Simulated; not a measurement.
# Cu2O4Cr2, a composed functional: a self-consistent calculation at fixed positions

Program: an electronic-structure code (development build), plane waves with its own PAW datasets. The cell is strained, with displaced atoms. It was generated, and needn't be a real material.

## Input

Lengths are in Å, energies in eV and positions fractional. Keys for the starting density, mixing and convergence are left out.

```yaml
crystal:
  lattice:
    - [2.820755, -0.091921, -0.066885]
    - [-1.489983, 2.56217, -0.101186]
    - [-0.256384, -0.595896, 12.040935]
  atoms:
    - { symbol: Cu, position: [0.320483, 0.659784, 0.248657] }
    - { symbol: Cu, position: [0.659603, 0.325745, 0.751368] }
    - { symbol: O, position: [0.299692, 0.612091, 0.083629] }
    - { symbol: O, position: [0.639175, 0.332074, 0.595582] }
    - { symbol: O, position: [0.345151, 0.741291, 0.40809] }
    - { symbol: O, position: [0.707795, 0.441145, 0.904695] }
    - { symbol: Cr, position: [0.966748, 0.974892, 0.016939] }
    - { symbol: Cr, position: [0.011254, 0.073355, 0.509364] }
kpoints:
  mp_grid: { grid: [7, 7, 2], shift: [0.5, 0.0, 0.0] }
magnetization:
  spin_polarized: false
scf:
  occupations: { method: fermi_dirac }
  lower_state_search: "off"
hamiltonian:
  pseudopotentials: { kind: paw }
  xc:
    exchange: { pbe: { weight: 1.0, kappa: 0.52, mu: 0.1241 } }
    correlation: pbesol
basis:
  ecutwfc: 420
```

## Result

- Free energy: -22108.5421 eV per cell, -2763.5678 eV per atom (its zero depends on the PAW datasets)
- Energy extrapolated to zero smearing: -22108.4152 eV per cell
- Valence electrons: 90
- k-points at the start of the run: 50
- Spin: not polarised

Electrons near each atom are the smooth valence density's integral over a sphere (radii in Å: Cu 1.40, O 0.95, Cr 1.40). The spheres may overlap, only waves up to 11 Å⁻¹ are summed, and the values aren't ionic charges.

| Atom | Electrons |
|---|---|
| Cu 1 | 18.60 |
| Cu 2 | 18.88 |
| O 3 | 5.86 |
| O 4 | 5.78 |
| O 5 | 5.64 |
| O 6 | 5.66 |
| Cr 7 | 15.00 |
| Cr 8 | 14.51 |

Long-wave Fourier components of the smooth valence density, as its integral over the cell times exp(-iG·r), in electrons:

| h k l | d, Å | Re | Im |
|---|---|---|---|
| 0 0 1 | 11.980 | 0.43 | -0.16 |
| 0 0 2 | 5.990 | -1.72 | -3.71 |
| 0 0 3 | 3.994 | -0.38 | -1.67 |
| 0 0 4 | 2.995 | 34.8 | -6.52 |
| 1 -1 0 | 2.527 | -4.23 | 1.77 |
| 0 1 -1 | 2.502 | -32.4 | 6.40 |
| 0 1 0 | 2.502 | -6.39 | -1.32 |
| 1 -1 1 | 2.477 | 32.0 | -0.37 |
| 1 -1 -1 | 2.468 | -26.9 | -3.09 |
| 0 1 -2 | 2.400 | 26.9 | 1.07 |
| 0 1 1 | 2.399 | 25.4 | 4.47 |
| 0 0 5 | 2.396 | 0.74 | -3.45 |
| 1 0 0 | 2.385 | -3.41 | 0.11 |
| 1 0 -1 | 2.381 | 30.7 | 4.20 |

This state isn't known to be the ground state.
